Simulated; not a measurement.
# CaAu, r2SCAN: a self-consistent calculation at fixed positions

Program: an electronic-structure code (development build), plane waves with its own PAW datasets. The cell is a known structure type with other elements put in, then strained and with its atoms displaced. It was generated, and needn't be a real material.

## Input

Lengths are in Å, energies in eV and positions fractional. Keys for the starting density, mixing and convergence are left out.

```yaml
crystal:
  lattice:
    - [3.526364, -0.003836, 0.001887]
    - [-0.003836, 3.525421, 0.003529]
    - [0.001887, 0.003529, 3.503465]
  atoms:
    - { symbol: Ca, position: [0.956484, 0.997583, 0.848201] }
    - { symbol: Au, position: [0.550656, 0.404875, 0.453207] }
kpoints:
  mp_grid: { grid: [5, 5, 5], shift: [0.5, 0.5, 0.5] }
magnetization:
  spin_polarized: false
scf:
  occupations: { method: fermi_dirac }
  lower_state_search: "off"
hamiltonian:
  pseudopotentials: { kind: paw }
  xc: r2scan
basis:
  ecutwfc: 500
```

## Result

- Free energy: -14986.0894 eV per cell, -7493.0447 eV per atom (its zero depends on the PAW datasets)
- Energy extrapolated to zero smearing: -14986.0792 eV per cell
- Valence electrons: 29
- k-points at the start of the run: 63
- Spin: not polarised

Electrons near each atom are the smooth valence density's integral over a sphere (radii in Å: Ca 1.40, Au 1.40). The spheres may overlap, only waves up to 11 Å⁻¹ are summed, and the values aren't ionic charges.

| Atom | Electrons |
|---|---|
| Ca 1 | 8.71 |
| Au 2 | 17.99 |

Long-wave Fourier components of the smooth valence density, as the integral over the cell of the density times exp(-iG·r), in electrons:

| h k l | d, Å | Re | Im |
|---|---|---|---|
| 1 0 0 | 3.526 | -6.56 | 5.94 |
| 0 1 0 | 3.525 | -4.67 | -7.46 |
| 0 0 1 | 3.503 | -9.09 | 1.35 |
| 1 -1 0 | 2.496 | 10.4 | -6.48 |
| 1 1 0 | 2.490 | 13.8 | 4.00 |
| 0 1 1 | 2.487 | 8.72 | 11.4 |
| 1 0 1 | 2.487 | 11.2 | 4.15 |
| 1 0 -1 | 2.484 | 11.5 | -8.49 |
| 0 1 -1 | 2.482 | 11.9 | -0.88 |
| 1 -1 -1 | 2.033 | 0.32 | 4.32 |
| 1 -1 1 | 2.032 | -4.43 | 7.66 |
| 1 1 1 | 2.032 | -4.81 | -0.36 |
| 1 1 -1 | 2.028 | -4.22 | -2.18 |
| 2 0 0 | 1.763 | 6.91 | -1.84 |

This state isn't known to be the ground state.
